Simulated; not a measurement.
# EuAg4In8, PBE: a self-consistent calculation at fixed positions

Program: an electronic-structure code (development build), plane waves with its own PAW datasets. The cell is strained, with displaced atoms. It was generated, and needn't be a real material.

## Input

Lengths are in Å, energies in eV and positions fractional. Keys for the starting density, mixing and convergence are left out.

```yaml
crystal:
  lattice:
    - [-0.031092, -0.023331, 5.88047]
    - [4.998632, -5.088144, 2.933625]
    - [5.027199, 5.085619, -2.98659]
  atoms:
    - { symbol: Eu, position: [0.100716, 0.01186, 0.042548] }
    - { symbol: Ag, position: [0.443461, 0.023176, 0.479749] }
    - { symbol: Ag, position: [0.499166, 0.494158, 0.030742] }
    - { symbol: Ag, position: [0.018993, 0.985073, 0.519742] }
    - { symbol: Ag, position: [0.011116, 0.527198, 0.991887] }
    - { symbol: In, position: [0.994838, 0.341112, 0.324615] }
    - { symbol: In, position: [0.348897, 0.629399, 0.342] }
    - { symbol: In, position: [0.970519, 0.643729, 0.655333] }
    - { symbol: In, position: [0.643136, 0.353886, 0.622526] }
    - { symbol: In, position: [0.452031, 0.783679, 0.814772] }
    - { symbol: In, position: [0.231324, 0.301958, 0.803203] }
    - { symbol: In, position: [0.472076, 0.167418, 0.231213] }
    - { symbol: In, position: [0.771439, 0.742864, 0.23062] }
kpoints:
  mp_grid: { grid: [4, 3, 3], shift: [0.5, 0.0, 0.5] }
magnetization:
  spin_polarized: false
scf:
  occupations: { method: fermi_dirac }
  lower_state_search: "off"
hamiltonian:
  pseudopotentials: { kind: paw }
  xc: pbe
basis:
  ecutwfc: 420
```

## Result

- Free energy: -83902.6837 eV per cell, -6454.0526 eV per atom (its zero depends on the PAW datasets)
- Energy extrapolated to zero smearing: -83902.1995 eV per cell
- Valence electrons: 197
- k-points at the start of the run: 18
- Spin: not polarised

Electrons near each atom are the smooth valence density's integral over a sphere (radii in Å: Eu 1.40, Ag 1.40, In 1.40). The spheres may overlap, only waves up to 11 Å⁻¹ are summed, and the values aren't ionic charges.

| Atom | Electrons |
|---|---|
| Eu 1 | 14.83 |
| Ag 2 | 18.15 |
| Ag 3 | 18.21 |
| Ag 4 | 18.04 |
| Ag 5 | 18.30 |
| In 6 | 11.51 |
| In 7 | 11.49 |
| In 8 | 11.49 |
| In 9 | 11.44 |
| In 10 | 11.47 |
| In 11 | 11.68 |
| In 12 | 11.69 |
| In 13 | 11.55 |

Long-wave Fourier components of the smooth valence density, as its integral over the cell times exp(-iG·r), in electrons:

| h k l | d, Å | Re | Im |
|---|---|---|---|
| 0 1 0 | 7.135 | -9.50 | 0.74 |
| 0 0 1 | 7.131 | -0.86 | -10.3 |
| 1 1 -1 | 5.106 | -2.77 | -5.71 |
| 1 0 -1 | 5.096 | -1.81 | -13.1 |
| 0 1 -1 | 5.075 | -33.9 | 10.1 |
| 1 0 0 | 5.071 | 2.10 | -19.9 |
| 1 1 0 | 5.049 | -7.86 | -7.80 |
| 0 1 1 | 5.013 | -38.2 | -1.65 |
| 1 1 -2 | 3.608 | 14.7 | 11.2 |
| 1 0 -2 | 3.593 | -6.07 | -0.76 |
| 1 2 -1 | 3.592 | 6.44 | -28.6 |
| 1 -1 0 | 3.584 | 7.28 | -16.5 |
| 1 -1 -1 | 3.582 | 12.3 | 11.4 |
| 0 2 0 | 3.567 | 29.5 | -7.01 |

This state isn't known to be the ground state.
